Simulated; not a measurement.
# Sr4N2Br2, a composed functional: a self-consistent calculation at fixed positions

Program: an electronic-structure code (development build), plane waves with its own PAW datasets. The cell is strained, with displaced atoms. It was generated, and needn't be a real material.

## Input

Lengths are in Å, energies in eV and positions fractional. Keys for the starting density, mixing and convergence are left out.

```yaml
crystal:
  lattice:
    - [6.027413, 3.370199, 0.148134]
    - [-2.05346, 3.446966, -0.057762]
    - [0.212729, -2.29862, 7.482807]
  atoms:
    - { symbol: Sr, position: [0.125498, 0.365741, 0.654089] }
    - { symbol: Sr, position: [0.598329, 0.788732, 0.66633] }
    - { symbol: Sr, position: [0.380876, 0.180435, 0.318951] }
    - { symbol: Sr, position: [0.89045, 0.619271, 0.358537] }
    - { symbol: "N", position: [0.250066, 0.748224, 0.499028] }
    - { symbol: "N", position: [0.738211, 0.188524, 0.516201] }
    - { symbol: Br, position: [0.016658, 0.974678, 0.002096] }
    - { symbol: Br, position: [0.472136, 0.519477, 0.982036] }
kpoints:
  mp_grid: { grid: [2, 3, 1], shift: [0, 0, 0] }
magnetization:
  spin_polarized: false
scf:
  occupations: { method: methfessel_paxton, width: 0.079 }
hamiltonian:
  pseudopotentials: { kind: paw }
  xc:
    exchange: pbe
    correlation: pbe
    exx: { coeff: 0.275, omega: 0.164 }
basis:
  ecutwfc: 420
```

## Result

The hybrid ran on the mesh above. Its free energy and density were then corrected to a 3×5×3 mesh, by adding the change that a PBE run showed between the two meshes.

- Free energy: -20535.8575 eV per cell, -2566.9822 eV per atom (its zero depends on the PAW datasets)
- Valence electrons: 64
- k-points at the start of the run: 4
- Spin: not polarised

Electrons near each atom are the smooth valence density's integral over a sphere (radii in Å: Sr 1.40, N 1.02, Br 1.40). The spheres may overlap, only waves up to 11 Å⁻¹ are summed, and the values aren't ionic charges.

| Atom | Electrons |
|---|---|
| Sr 1 | 8.15 |
| Sr 2 | 8.13 |
| Sr 3 | 8.07 |
| Sr 4 | 8.11 |
| N 5 | 4.76 |
| N 6 | 4.71 |
| Br 7 | 6.11 |
| Br 8 | 6.14 |

Long-wave Fourier components of the smooth valence density, as the integral over the cell of the density times exp(-iG·r), in electrons:

| h k l | d, Å | Re | Im |
|---|---|---|---|
| 0 0 1 | 7.471 | -15.7 | 1.18 |
| 1 0 0 | 6.862 | -0.87 | -3.13 |
| 1 0 -1 | 5.360 | -0.02 | -0.34 |
| 1 0 1 | 4.795 | -1.44 | -2.51 |
| 0 1 -1 | 3.900 | 4.35 | 1.48 |
| 0 1 0 | 3.846 | -2.77 | 1.51 |
| 0 0 2 | 3.736 | 6.68 | -0.36 |
| 1 0 -2 | 3.446 | 2.83 | -0.08 |
| 1 -1 0 | 3.441 | 2.20 | 1.40 |
| 2 0 0 | 3.431 | 1.99 | 0.05 |
| 1 -1 1 | 3.392 | -4.32 | -0.20 |
| 1 1 -1 | 3.389 | 4.69 | -2.04 |
| 1 1 0 | 3.275 | -4.78 | 0.71 |
| 2 0 -1 | 3.258 | -4.37 | 0.76 |

This state isn't known to be the ground state.
